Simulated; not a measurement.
# Mg2V4O8, a composed functional: a self-consistent calculation at fixed positions

Program: an electronic-structure code (development build), plane waves with its own PAW datasets. The cell is a known structure type with other elements put in, at an estimated volume. It was generated, and needn't be a real material.

## Input

Lengths are in Å, energies in eV and positions fractional. Keys for the starting density, mixing and convergence are left out.

```yaml
crystal:
  lattice:
    - [0.0, 4.24682112, 4.24682112]
    - [4.24682112, 0.0, 4.24682112]
    - [4.24682112, 4.24682112, 0.0]
  atoms:
    - { symbol: Mg, position: [0.125, 0.125, 0.125] }
    - { symbol: Mg, position: [0.875, 0.875, 0.875] }
    - { symbol: V, position: [0.5, 0.5, 0.5] }
    - { symbol: V, position: [0.0, 0.5, 0.5] }
    - { symbol: V, position: [0.5, 0.5, 0.0] }
    - { symbol: V, position: [0.5, 0.0, 0.5] }
    - { symbol: O, position: [0.26121, 0.26121, 0.26121] }
    - { symbol: O, position: [0.28363, 0.73879, 0.73879] }
    - { symbol: O, position: [0.26121, 0.26121, 0.71637] }
    - { symbol: O, position: [0.73879, 0.28363, 0.73879] }
    - { symbol: O, position: [0.71637, 0.26121, 0.26121] }
    - { symbol: O, position: [0.73879, 0.73879, 0.73879] }
    - { symbol: O, position: [0.26121, 0.71637, 0.26121] }
    - { symbol: O, position: [0.73879, 0.73879, 0.28363] }
kpoints:
  mp_grid: { grid: [4, 4, 4], shift: [0.0, 0.0, 0.0] }
magnetization:
  spin_polarized: false
scf:
  occupations: { method: fermi_dirac }
  lower_state_search: "off"
hamiltonian:
  pseudopotentials: { kind: paw }
  xc:
    exchange: { pbe: { weight: 1.0, kappa: 0.487, mu: 0.2009 } }
    correlation: pbesol
basis:
  ecutwfc: 420
```

## Result

- Free energy: -20003.8693 eV per cell, -1428.8478 eV per atom (its zero depends on the PAW datasets)
- Energy extrapolated to zero smearing: -20003.6114 eV per cell
- Valence electrons: 120
- k-points at the start of the run: 8
- Spin: not polarised

Electrons near each atom are the smooth valence density's integral over a sphere (radii in Å: Mg 1.40, V 1.40, O 0.95). The spheres may overlap, only waves up to 11 Å⁻¹ are summed, and the values aren't ionic charges.

| Atom | Electrons |
|---|---|
| Mg 1 | 9.61 |
| Mg 2 | 9.61 |
| V 3 | 12.77 |
| V 4 | 12.77 |
| V 5 | 12.77 |
| V 6 | 12.77 |
| O 7 | 5.73 |
| O 8 | 5.73 |
| O 9 | 5.73 |
| O 10 | 5.73 |
| O 11 | 5.73 |
| O 12 | 5.73 |
| O 13 | 5.73 |
| O 14 | 5.73 |

Long-wave Fourier components of the smooth valence density, as its integral over the cell times exp(-iG·r), in electrons:

| h k l | d, Å | Re | Im |
|---|---|---|---|
| 0 0 1 | 4.904 | -13.9 | 0.00 |
| 0 1 0 | 4.904 | -13.9 | 0.00 |
| 1 0 0 | 4.904 | -13.9 | 0.00 |
| 1 1 1 | 4.904 | 13.9 | 0.00 |
| 1 2 1 | 3.003 | -14.8 | 0.00 |
| 2 1 1 | 3.003 | -14.8 | 0.00 |
| 0 1 -1 | 3.003 | 14.8 | 0.00 |
| 1 0 -1 | 3.003 | 14.8 | 0.00 |
| 1 1 2 | 3.003 | -14.8 | 0.00 |
| 1 -1 0 | 3.003 | 14.8 | 0.00 |
| 0 1 2 | 2.561 | -22.9 | 0.00 |
| 0 2 1 | 2.561 | -22.9 | 0.00 |
| 1 0 2 | 2.561 | -22.9 | 0.00 |
| 1 1 -1 | 2.561 | 22.9 | 0.00 |

This state isn't known to be the ground state.
